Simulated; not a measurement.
# Au6Sr2Ge2, r2SCAN: a self-consistent calculation at fixed positions

Program: an electronic-structure code (development build), plane waves with its own PAW datasets. The cell is a crystal's, with a point defect. It was generated, and needn't be a real material.

## Input

Lengths are in Å, energies in eV and positions fractional. Keys for the starting density, mixing and convergence are left out.

```yaml
crystal:
  lattice:
    - [6.24799, -0.011004, -0.003832]
    - [-0.011004, 6.239183, 0.000478]
    - [-0.003379, 0.000421, 5.513703]
  atoms:
    - { symbol: Au, position: [0.999615, 0.493564, 0.504396] }
    - { symbol: Au, position: [0.992544, 0.993756, 0.502942] }
    - { symbol: Au, position: [0.501517, 0.991304, 0.502197] }
    - { symbol: Au, position: [0.500602, 0.493521, 0.503033] }
    - { symbol: Au, position: [0.254792, 0.252639, 0.814569] }
    - { symbol: Sr, position: [0.745266, 0.746374, 0.182063] }
    - { symbol: Ge, position: [0.250779, 0.243011, 0.271946] }
    - { symbol: Ge, position: [0.764463, 0.753304, 0.74047] }
    - { symbol: Au, position: [0.252482, 0.752731, 0.996926] }
    - { symbol: Sr, position: [0.749687, 0.260867, 0.00095] }
kpoints:
  mp_grid: { grid: [3, 3, 3], shift: [0.5, 0.5, 0.0] }
magnetization:
  spin_polarized: false
scf:
  occupations: { method: fermi_dirac }
  lower_state_search: "off"
hamiltonian:
  pseudopotentials: { kind: paw }
  xc: r2scan
basis:
  ecutwfc: 500
```

## Result

- Free energy: -94696.8353 eV per cell, -9469.6835 eV per atom (its zero depends on the PAW datasets)
- Energy extrapolated to zero smearing: -94696.8023 eV per cell
- Valence electrons: 162
- k-points at the start of the run: 14
- Spin: not polarised

Electrons near each atom are the smooth valence density's integral over a sphere (radii in Å: Au 1.40, Sr 1.40, Ge 1.40). The spheres may overlap, only waves up to 11 Å⁻¹ are summed, and the values aren't ionic charges.

| Atom | Electrons |
|---|---|
| Au 1 | 17.96 |
| Au 2 | 17.98 |
| Au 3 | 17.95 |
| Au 4 | 17.95 |
| Au 5 | 17.95 |
| Sr 6 | 8.46 |
| Ge 7 | 13.14 |
| Ge 8 | 13.37 |
| Au 9 | 17.68 |
| Sr 10 | 7.98 |

Long-wave Fourier components of the smooth valence density, as the integral over the cell of the density times exp(-iG·r), in electrons:

| h k l | d, Å | Re | Im |
|---|---|---|---|
| 1 0 0 | 6.248 | 0.03 | -16.9 |
| 0 1 0 | 6.239 | 0.08 | 0.53 |
| 0 0 1 | 5.514 | -34.3 | 9.74 |
| 1 -1 0 | 4.423 | 23.1 | -1.04 |
| 1 1 0 | 4.407 | -23.1 | 0.79 |
| 1 0 -1 | 4.137 | 2.44 | -12.9 |
| 0 1 1 | 4.132 | -3.97 | 5.46 |
| 1 0 1 | 4.132 | -3.49 | -10.8 |
| 0 1 -1 | 4.131 | 3.14 | 6.55 |
| 1 -1 -1 | 3.452 | -13.4 | -8.18 |
| 1 -1 1 | 3.448 | -12.5 | 5.79 |
| 1 1 -1 | 3.444 | 15.3 | 5.90 |
| 1 1 1 | 3.441 | 10.6 | -8.17 |
| 2 0 0 | 3.124 | -5.08 | 3.60 |

This state isn't known to be the ground state.
